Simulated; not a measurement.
# Ag2Br2N2H6La4Ge6Li4, PBE: a self-consistent calculation at fixed positions

Program: an electronic-structure code (development build), plane waves with its own PAW datasets. The cell is a stack of two films. It was generated, and needn't be a real material.

## Input

Lengths are in Å, energies in eV and positions fractional. Keys for the starting density, mixing and convergence are left out.

```yaml
crystal:
  lattice:
    - [4.391519, -0.053056, -0.062521]
    - [0.078336, -6.526412, 0.01112]
    - [-0.250109, -0.030129, 17.682219]
  atoms:
    - { symbol: Ag, position: [0.227084, 0.939578, 0.220147] }
    - { symbol: Ag, position: [0.556801, 0.434888, 0.200768] }
    - { symbol: Br, position: [0.800146, 0.931224, 0.131134] }
    - { symbol: Br, position: [0.984529, 0.429665, 0.287218] }
    - { symbol: "N", position: [0.486553, 0.933791, 0.315943] }
    - { symbol: "N", position: [0.273092, 0.434657, 0.104265] }
    - { symbol: H, position: [0.139481, 0.935491, 0.018648] }
    - { symbol: H, position: [0.432889, 0.429024, 0.061914] }
    - { symbol: H, position: [0.613692, 0.08162, 0.315509] }
    - { symbol: H, position: [0.170721, 0.582557, 0.104738] }
    - { symbol: H, position: [0.151786, 0.270499, 0.106968] }
    - { symbol: H, position: [0.627392, 0.784811, 0.316942] }
    - { symbol: La, position: [0.700565, 0.455116, 0.721597] }
    - { symbol: La, position: [0.703825, 0.952452, 0.594265] }
    - { symbol: La, position: [0.699249, 0.452625, 0.460412] }
    - { symbol: La, position: [0.701959, 0.952092, 0.856777] }
    - { symbol: Ge, position: [0.197963, 0.62774, 0.582789] }
    - { symbol: Ge, position: [0.193881, 0.13504, 0.736344] }
    - { symbol: Ge, position: [0.203746, 0.773171, 0.733773] }
    - { symbol: Ge, position: [0.203753, 0.270388, 0.584336] }
    - { symbol: Ge, position: [0.696972, 0.456027, 0.928907] }
    - { symbol: Ge, position: [0.690217, 0.953955, 0.389326] }
    - { symbol: Li, position: [0.195538, 0.138624, 0.425314] }
    - { symbol: Li, position: [0.197083, 0.64549, 0.891686] }
    - { symbol: Li, position: [0.196115, 0.264037, 0.895189] }
    - { symbol: Li, position: [0.192755, 0.760449, 0.426704] }
kpoints:
  mp_grid: { grid: [4, 3, 1], shift: [0.5, 0.5, 0.0] }
magnetization:
  spin_polarized: false
scf:
  occupations: { method: gaussian, width: 0.0613 }
  lower_state_search: "off"
hamiltonian:
  pseudopotentials: { kind: paw }
  xc: pbe
basis:
  ecutwfc: 420
```

## Result

- Free energy: -73199.2143 eV per cell, -2815.3544 eV per atom (its zero depends on the PAW datasets)
- Energy extrapolated to zero smearing: -73199.2039 eV per cell
- Valence electrons: 208
- k-points at the start of the run: 6
- Spin: not polarised

Electrons near each atom are the smooth valence density's integral over a sphere (radii in Å: Ag 1.40, Br 1.40, N 1.02, H 0.66, La 1.40, Ge 1.40, Li 1.40). The spheres may overlap, only waves up to 11 Å⁻¹ are summed, and the values aren't ionic charges.

| Atom | Electrons |
|---|---|
| Ag 1 | 18.18 |
| Ag 2 | 18.16 |
| Br 3 | 6.09 |
| Br 4 | 6.14 |
| N 5 | 5.54 |
| N 6 | 5.28 |
| H 7 | 0.49 |
| H 8 | 0.91 |
| H 9 | 0.83 |
| H 10 | 0.87 |
| H 11 | 0.65 |
| H 12 | 0.79 |
| La 13 | 8.21 |
| La 14 | 8.22 |
| La 15 | 8.21 |
| La 16 | 8.16 |
| Ge 17 | 13.05 |
| Ge 18 | 13.03 |
| Ge 19 | 13.03 |
| Ge 20 | 13.06 |
| Ge 21 | 12.75 |
| Ge 22 | 14.41 |
| Li 23 | 2.79 |
| Li 24 | 2.78 |
| Li 25 | 2.76 |
| Li 26 | 2.79 |

Long-wave Fourier components of the smooth valence density, as its integral over the cell times exp(-iG·r), in electrons:

| h k l | d, Å | Re | Im |
|---|---|---|---|
| 0 0 1 | 17.677 | -22.8 | 2.69 |
| 0 0 2 | 8.838 | -35.3 | -16.1 |
| 0 1 0 | 6.525 | 0.13 | -0.50 |
| 0 1 1 | 6.129 | -9.50 | -9.77 |
| 0 1 -1 | 6.114 | -12.1 | 2.81 |
| 0 0 3 | 5.892 | -13.2 | 21.2 |
| 0 1 2 | 5.259 | -24.9 | 7.59 |
| 0 1 -2 | 5.240 | -15.2 | -18.8 |
| 0 0 4 | 4.419 | -0.52 | 25.3 |
| 1 0 0 | 4.389 | -9.82 | -16.4 |
| 0 1 3 | 4.382 | 13.3 | -17.1 |
| 0 1 -3 | 4.365 | 1.38 | 22.9 |
| 1 0 -1 | 4.288 | -20.0 | -7.99 |
| 1 0 1 | 4.232 | 7.38 | 29.6 |

This state isn't known to be the ground state.
